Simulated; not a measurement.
# Eu6Ga2N6, PBE: a self-consistent calculation at fixed positions

Program: an electronic-structure code (development build), plane waves with its own PAW datasets. The cell is a known structure type with other elements put in, then strained and with its atoms displaced. It was generated, and needn't be a real material.

## Input

Lengths are in Å, energies in eV and positions fractional. Keys for the starting density, mixing and convergence are left out.

```yaml
crystal:
  lattice:
    - [7.686217, -0.045968, -0.001126]
    - [-3.882918, 6.655899, 0.031653]
    - [-0.000803, 0.025609, 5.626551]
  atoms:
    - { symbol: Eu, position: [0.374855, 0.267221, 0.220381] }
    - { symbol: Eu, position: [0.12087, 0.407528, 0.750009] }
    - { symbol: Eu, position: [0.722479, 0.092972, 0.204084] }
    - { symbol: Eu, position: [0.68719, 0.744511, 0.751827] }
    - { symbol: Eu, position: [0.925645, 0.666755, 0.218219] }
    - { symbol: Eu, position: [0.270847, 0.930731, 0.716629] }
    - { symbol: Ga, position: [0.319079, 0.656806, 0.238669] }
    - { symbol: Ga, position: [0.665177, 0.323647, 0.711797] }
    - { symbol: "N", position: [0.072609, 0.363565, 0.249873] }
    - { symbol: "N", position: [0.751907, 0.1249, 0.735588] }
    - { symbol: "N", position: [0.613362, 0.751379, 0.237265] }
    - { symbol: "N", position: [0.926207, 0.584755, 0.749209] }
    - { symbol: "N", position: [0.249803, 0.877189, 0.269486] }
    - { symbol: "N", position: [0.383896, 0.308099, 0.738095] }
kpoints:
  mp_grid: { grid: [3, 3, 3], shift: [0.5, 0.5, 0.5] }
magnetization:
  spin_polarized: false
scf:
  occupations: { method: fermi_dirac }
  lower_state_search: "off"
hamiltonian:
  pseudopotentials: { kind: paw }
  xc: pbe
basis:
  ecutwfc: 420
```

## Result

- Free energy: -62438.4434 eV per cell, -4459.8888 eV per atom (its zero depends on the PAW datasets)
- Energy extrapolated to zero smearing: -62436.0200 eV per cell
- Valence electrons: 158
- k-points at the start of the run: 14
- Spin: not polarised

Electrons near each atom are the smooth valence density's integral over a sphere (radii in Å: Eu 1.40, Ga 1.40, N 1.02). The spheres may overlap, only waves up to 11 Å⁻¹ are summed, and the values aren't ionic charges.

| Atom | Electrons |
|---|---|
| Eu 1 | 14.68 |
| Eu 2 | 14.72 |
| Eu 3 | 14.76 |
| Eu 4 | 14.68 |
| Eu 5 | 14.83 |
| Eu 6 | 14.73 |
| Ga 7 | 12.37 |
| Ga 8 | 12.45 |
| N 9 | 4.61 |
| N 10 | 4.65 |
| N 11 | 4.67 |
| N 12 | 4.68 |
| N 13 | 4.75 |
| N 14 | 4.62 |

Long-wave Fourier components of the smooth valence density, as its integral over the cell times exp(-iG·r), in electrons:

| h k l | d, Å | Re | Im |
|---|---|---|---|
| 1 -1 0 | 6.685 | -12.8 | -3.90 |
| 0 1 0 | 6.632 | -10.1 | 1.14 |
| 1 0 0 | 6.616 | -6.24 | -0.97 |
| 0 0 1 | 5.626 | 3.71 | 0.51 |
| 1 -1 -1 | 4.315 | -4.74 | 2.92 |
| 0 1 1 | 4.310 | 7.25 | -3.13 |
| 1 0 1 | 4.295 | -6.16 | 5.07 |
| 1 -1 1 | 4.294 | 9.42 | 5.53 |
| 1 0 -1 | 4.277 | 8.57 | 1.62 |
| 0 1 -1 | 4.271 | -8.64 | 3.98 |
| 1 -2 0 | 3.853 | -11.4 | -8.75 |
| 2 -1 0 | 3.843 | -18.3 | 3.75 |
| 1 1 0 | 3.813 | -16.8 | 13.8 |
| 2 -2 0 | 3.342 | -26.6 | -5.32 |

This state isn't known to be the ground state.
